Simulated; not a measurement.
# Li2B2O4, r2SCAN: a self-consistent calculation at fixed positions

Program: an electronic-structure code (development build), plane waves with its own PAW datasets. The cell is strained, with displaced atoms. It was generated, and needn't be a real material.

## Input

Lengths are in Å, energies in eV and positions fractional. Keys for the starting density, mixing and convergence are left out.

```yaml
crystal:
  lattice:
    - [-0.007257, 4.092687, 0.013038]
    - [4.088008, -0.007257, 0.00241]
    - [2.038506, 2.032599, -3.137719]
  atoms:
    - { symbol: Li, position: [0.499515, 0.495436, 0.000851] }
    - { symbol: Li, position: [0.250348, 0.749501, 0.501041] }
    - { symbol: B, position: [0.994718, 0.005083, 0.997061] }
    - { symbol: B, position: [0.750566, 0.242869, 0.502068] }
    - { symbol: O, position: [0.377491, 0.270099, 0.751996] }
    - { symbol: O, position: [0.713984, 0.125452, 0.255142] }
    - { symbol: O, position: [0.886597, 0.970219, 0.736498] }
    - { symbol: O, position: [0.031344, 0.627567, 0.248311] }
kpoints:
  mp_grid: { grid: [5, 5, 6], shift: [0.0, 0.5, 0.5] }
magnetization:
  spin_polarized: false
scf:
  occupations: { method: fermi_dirac }
  lower_state_search: "off"
hamiltonian:
  pseudopotentials: { kind: paw }
  xc: r2scan
basis:
  ecutwfc: 500
```

## Result

- Free energy: -3007.3949 eV per cell, -375.9244 eV per atom (its zero depends on the PAW datasets)
- Energy extrapolated to zero smearing: -3007.3949 eV per cell
- Valence electrons: 36
- k-points at the start of the run: 75
- Spin: not polarised

Electrons near each atom are the smooth valence density's integral over a sphere (radii in Å: Li 1.40, B 1.15, O 0.95). The spheres may overlap, only waves up to 11 Å⁻¹ are summed, and the values aren't ionic charges.

| Atom | Electrons |
|---|---|
| Li 1 | 4.11 |
| Li 2 | 4.19 |
| B 3 | 5.45 |
| B 4 | 5.66 |
| O 5 | 6.12 |
| O 6 | 6.13 |
| O 7 | 6.13 |
| O 8 | 6.08 |

Long-wave Fourier components of the smooth valence density, as the integral over the cell of the density times exp(-iG·r), in electrons:

| h k l | d, Å | Re | Im |
|---|---|---|---|
| 1 0 0 | 3.441 | 3.25 | 2.99 |
| 0 1 0 | 3.430 | 3.64 | -3.35 |
| 0 1 1 | 3.426 | 2.73 | 3.43 |
| 1 0 1 | 3.421 | 3.09 | -3.29 |
| 0 0 1 | 3.145 | -0.45 | 0.02 |
| 1 -1 0 | 2.897 | -0.12 | -0.66 |
| 1 1 1 | 2.887 | 0.10 | -0.15 |
| 1 -1 -1 | 2.135 | 3.83 | -11.6 |
| 1 1 0 | 2.133 | 4.32 | 11.2 |
| 1 -1 1 | 2.127 | 4.38 | 11.0 |
| 1 1 2 | 2.121 | 4.47 | -11.2 |
| 2 0 1 | 2.046 | -4.90 | 0.32 |
| 0 2 1 | 2.044 | -4.65 | 0.08 |
| 1 0 -1 | 1.871 | -3.62 | 2.88 |

This state isn't known to be the ground state.
